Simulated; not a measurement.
# F6AgCo, r2SCAN with spin-orbit coupling: a self-consistent calculation at fixed positions

Program: an electronic-structure code (development build), plane waves with its own PAW datasets. The cell is a known structure type with other elements put in, then strained and with its atoms displaced. It was generated, and needn't be a real material.

## Input

Lengths are in Å, energies in eV and positions fractional. Keys for the starting density, mixing and convergence are left out.

```yaml
crystal:
  lattice:
    - [4.863021, 0.026443, 0.029899]
    - [-2.339945, 4.304606, -0.004997]
    - [0.078598, -2.564263, 4.693372]
  atoms:
    - { symbol: F, position: [0.273687, 0.915075, 0.74465] }
    - { symbol: F, position: [0.743002, 0.178287, 0.241849] }
    - { symbol: F, position: [0.547699, 0.419692, 0.70511] }
    - { symbol: F, position: [0.437041, 0.563087, 0.285601] }
    - { symbol: F, position: [0.904452, 0.161995, 0.743576] }
    - { symbol: F, position: [0.058615, 0.835781, 0.209134] }
    - { symbol: Ag, position: [0.006313, 0.029843, 0.02082] }
    - { symbol: Co, position: [0.543673, 0.004416, 0.465221], spin: 3, spin_axis: [-0.806, -0.01458, 0.59174] }
kpoints:
  mp_grid: { grid: [4, 5, 4], shift: [0.5, 0.5, 0.5] }
magnetization:
  noncollinear: true
  spin_orbit: true
scf:
  occupations: { method: methfessel_paxton, width: 0.0242 }
hamiltonian:
  pseudopotentials: { kind: paw_fr }
  xc: r2scan
basis:
  ecutwfc: 500
```

## Result

- Free energy: -17578.9947 eV per cell, -2197.3743 eV per atom (its zero depends on the PAW datasets)
- Energy extrapolated to zero smearing: -17578.9947 eV per cell
- Valence electrons: 78
- k-points at the start of the run: 80
- Spin: spinor wavefunctions
- Total spin moment of the cell: about (-3.2, -0.1, 2.4) μB

Electrons near each atom are the smooth valence density's integral over a sphere (radii in Å: F 0.96, Ag 1.40, Co 1.39). The spheres may overlap, only waves up to 11 Å⁻¹ are summed, and the values aren't ionic charges. The spin moments are the program's own, under a smooth weight round each atom that overlaps its neighbours', so an atom can show some of a neighbour's spin and they needn't add up to the total.

| Atom | Electrons | Spin moment (x, y, z), μB |
|---|---|---|
| F 1 | 6.70 | -0.08, 0.00, 0.06 |
| F 2 | 6.80 | -0.28, 0.00, 0.20 |
| F 3 | 6.68 | -0.33, -0.01, 0.24 |
| F 4 | 6.75 | -0.42, -0.01, 0.31 |
| F 5 | 6.72 | -0.18, 0.00, 0.13 |
| F 6 | 6.79 | -0.07, 0.00, 0.05 |
| Ag 7 | 18.76 | -0.08, 0.00, 0.05 |
| Co 8 | 17.46 | -2.46, -0.04, 1.81 |

Long-wave Fourier components of the smooth valence density, as its integral over the cell times exp(-iG·r), in electrons:

| h k l | d, Å | Re | Im |
|---|---|---|---|
| 0 0 1 | 4.698 | -0.39 | -4.84 |
| 1 0 0 | 4.167 | -0.55 | 3.92 |
| 0 1 -1 | 4.042 | -2.18 | 0.82 |
| 1 -1 0 | 4.019 | 1.01 | 3.15 |
| 0 1 0 | 3.793 | 30.5 | -5.91 |
| 1 -1 1 | 3.595 | 28.6 | -1.03 |
| 1 0 -1 | 3.556 | 26.7 | -3.90 |
| 1 0 1 | 2.810 | 29.1 | -3.84 |
| 1 -1 -1 | 2.701 | 16.5 | -3.35 |
| 0 1 -2 | 2.640 | 18.7 | 0.16 |
| 1 1 -1 | 2.499 | 8.10 | -3.82 |
| 1 -2 1 | 2.446 | 5.66 | -0.12 |
| 0 1 1 | 2.437 | 7.08 | -1.78 |
| 2 -1 0 | 2.429 | 7.29 | -6.27 |

This state isn't known to be the ground state.
